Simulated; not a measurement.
# KMoF6Cs2, r2SCAN: a self-consistent calculation at fixed positions

Program: an electronic-structure code (development build), plane waves with its own PAW datasets. The cell is a slab in vacuum. It was generated, and needn't be a real material.

## Input

Lengths are in Å, energies in eV and positions fractional. Keys for the starting density, mixing and convergence are left out.

```yaml
crystal:
  lattice:
    - [6.471507, 0.0, 0.0]
    - [3.260486, 5.627565, 0.0]
    - [0.0, 0.0, 13.711855]
  atoms:
    - { symbol: K, position: [0.805352, 0.79259, 0.338082] }
    - { symbol: Mo, position: [0.136037, 0.118057, 0.142506] }
    - { symbol: F, position: [0.26451, 0.263089, 0.064341] }
    - { symbol: F, position: [0.97778, 0.416336, 0.225872] }
    - { symbol: F, position: [0.980361, 0.979479, 0.230917] }
    - { symbol: F, position: [0.268619, 0.836025, 0.064261] }
    - { symbol: F, position: [0.410237, 0.990981, 0.228255] }
    - { symbol: F, position: [0.848849, 0.274942, 0.061084] }
    - { symbol: Cs, position: [0.465413, 0.460383, 0.244549] }
    - { symbol: Cs, position: [0.776872, 0.809627, 0.046815] }
kpoints:
  mp_grid: { grid: [3, 3, 1], shift: [0.0, 0.0, 0.0] }
magnetization:
  spin_polarized: true
scf:
  occupations: { method: fermi_dirac }
hamiltonian:
  pseudopotentials: { kind: paw }
  xc: r2scan
basis:
  ecutwfc: 500
```

## Result

- Free energy: -22749.8582 eV per cell, -2274.9858 eV per atom (its zero depends on the PAW datasets)
- Energy extrapolated to zero smearing: -22749.7889 eV per cell
- Valence electrons: 83
- k-points at the start of the run: 5
- Spin: collinear
- Total spin moment of the cell: about 2.7 μB

Electrons near each atom are the smooth valence density's integral over a sphere (radii in Å: K 1.40, Mo 1.40, F 0.96, Cs 1.40). The spheres may overlap, only waves up to 11 Å⁻¹ are summed, and the values aren't ionic charges. The spin moments are the program's own, from other spheres that don't overlap.

| Atom | Electrons | Spin moment, μB |
|---|---|---|
| K 1 | 7.83 | 0.00 |
| Mo 2 | 13.39 | 1.29 |
| F 3 | 6.79 | 0.06 |
| F 4 | 6.75 | 0.03 |
| F 5 | 6.75 | 0.03 |
| F 6 | 6.77 | 0.06 |
| F 7 | 6.78 | 0.04 |
| F 8 | 6.76 | 0.05 |
| Cs 9 | 6.67 | 0.00 |
| Cs 10 | 6.68 | 0.00 |

Long-wave Fourier components of the smooth valence density, as its integral over the cell times exp(-iG·r), in electrons:

| h k l | d, Å | Re | Im |
|---|---|---|---|
| 0 0 1 | 13.712 | 34.5 | -57.4 |
| 0 0 2 | 6.856 | -12.6 | -29.5 |
| 0 1 0 | 5.628 | 15.8 | -6.14 |
| 1 1 0 | 5.621 | -6.61 | -15.1 |
| 1 0 0 | 5.600 | 15.0 | -6.65 |
| 0 1 1 | 5.206 | 3.67 | -21.1 |
| 0 1 -1 | 5.206 | 13.1 | 0.73 |
| 1 1 1 | 5.201 | -9.97 | -9.66 |
| 1 1 -1 | 5.201 | 11.3 | -18.0 |
| 1 0 1 | 5.184 | 1.97 | -20.9 |
| 1 0 -1 | 5.184 | 12.6 | 0.18 |
| 0 0 3 | 4.571 | -0.10 | -3.98 |
| 0 1 2 | 4.350 | -17.0 | -8.62 |
| 0 1 -2 | 4.350 | 13.5 | 9.82 |

This state isn't known to be the ground state.
